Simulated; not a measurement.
# Pb4S4, a composed functional: a self-consistent calculation at fixed positions

Program: an electronic-structure code (development build), plane waves with its own PAW datasets. The cell is a crystal's, with a point defect. It was generated, and needn't be a real material.

## Input

Lengths are in Å, energies in eV and positions fractional. Keys for the starting density, mixing and convergence are left out.

```yaml
crystal:
  lattice:
    - [-3.025835, 0.010072, 3.011734]
    - [3.068108, -6.100469, 3.033861]
    - [3.007237, 6.059743, 3.01328]
  atoms:
    - { symbol: Pb, position: [0.015637, 0.980244, 0.004595] }
    - { symbol: Pb, position: [0.004475, 0.451869, 0.482246] }
    - { symbol: S, position: [0.448774, 0.997924, 0.526976] }
    - { symbol: Pb, position: [0.515494, 0.518627, 0.999503] }
    - { symbol: S, position: [0.019807, 0.244813, 0.751671] }
    - { symbol: S, position: [0.960215, 0.705601, 0.230442] }
    - { symbol: Pb, position: [0.511987, 0.250136, 0.254746] }
    - { symbol: S, position: [0.491104, 0.748535, 0.739312] }
kpoints:
  mp_grid: { grid: [4, 3, 3], shift: [0.5, 0.0, 0.0] }
magnetization:
  spin_polarized: false
scf:
  occupations: { method: cold, width: 0.0154 }
  lower_state_search: "off"
hamiltonian:
  pseudopotentials: { kind: paw }
  xc: { exchange: r2scan, correlation: pbe }
basis:
  ecutwfc: 500
```

## Result

- Free energy: -51297.9411 eV per cell, -6412.2426 eV per atom (its zero depends on the PAW datasets)
- Energy extrapolated to zero smearing: -51297.9411 eV per cell
- Valence electrons: 80
- k-points at the start of the run: 18
- Spin: not polarised

Electrons near each atom are the smooth valence density's integral over a sphere (radii in Å: Pb 1.40, S 1.32). The spheres may overlap, only waves up to 11 Å⁻¹ are summed, and the values aren't ionic charges.

| Atom | Electrons |
|---|---|
| Pb 1 | 11.83 |
| Pb 2 | 11.94 |
| S 3 | 4.87 |
| Pb 4 | 11.86 |
| S 5 | 5.07 |
| S 6 | 5.20 |
| Pb 7 | 12.13 |
| S 8 | 5.11 |

Long-wave Fourier components of the smooth valence density, as its integral over the cell times exp(-iG·r), in electrons:

| h k l | d, Å | Re | Im |
|---|---|---|---|
| 0 1 0 | 7.037 | -7.73 | -7.80 |
| 0 0 1 | 6.975 | 7.00 | -7.74 |
| 0 1 -1 | 6.080 | 13.2 | 3.51 |
| 0 1 1 | 4.286 | -1.16 | 8.29 |
| 1 0 0 | 4.269 | 0.07 | -0.51 |
| 0 2 -1 | 3.678 | 7.60 | -9.74 |
| 1 -1 0 | 3.661 | 5.49 | -5.40 |
| 0 1 -2 | 3.651 | -6.74 | 8.57 |
| 1 0 -1 | 3.643 | -6.93 | -2.26 |
| 1 1 0 | 3.639 | 4.65 | -0.06 |
| 1 0 1 | 3.639 | -2.45 | 4.95 |
| 0 2 0 | 3.519 | 8.92 | 3.11 |
| 1 -1 1 | 3.502 | 9.99 | -2.54 |
| 0 0 2 | 3.487 | 10.1 | -0.21 |

This state isn't known to be the ground state.
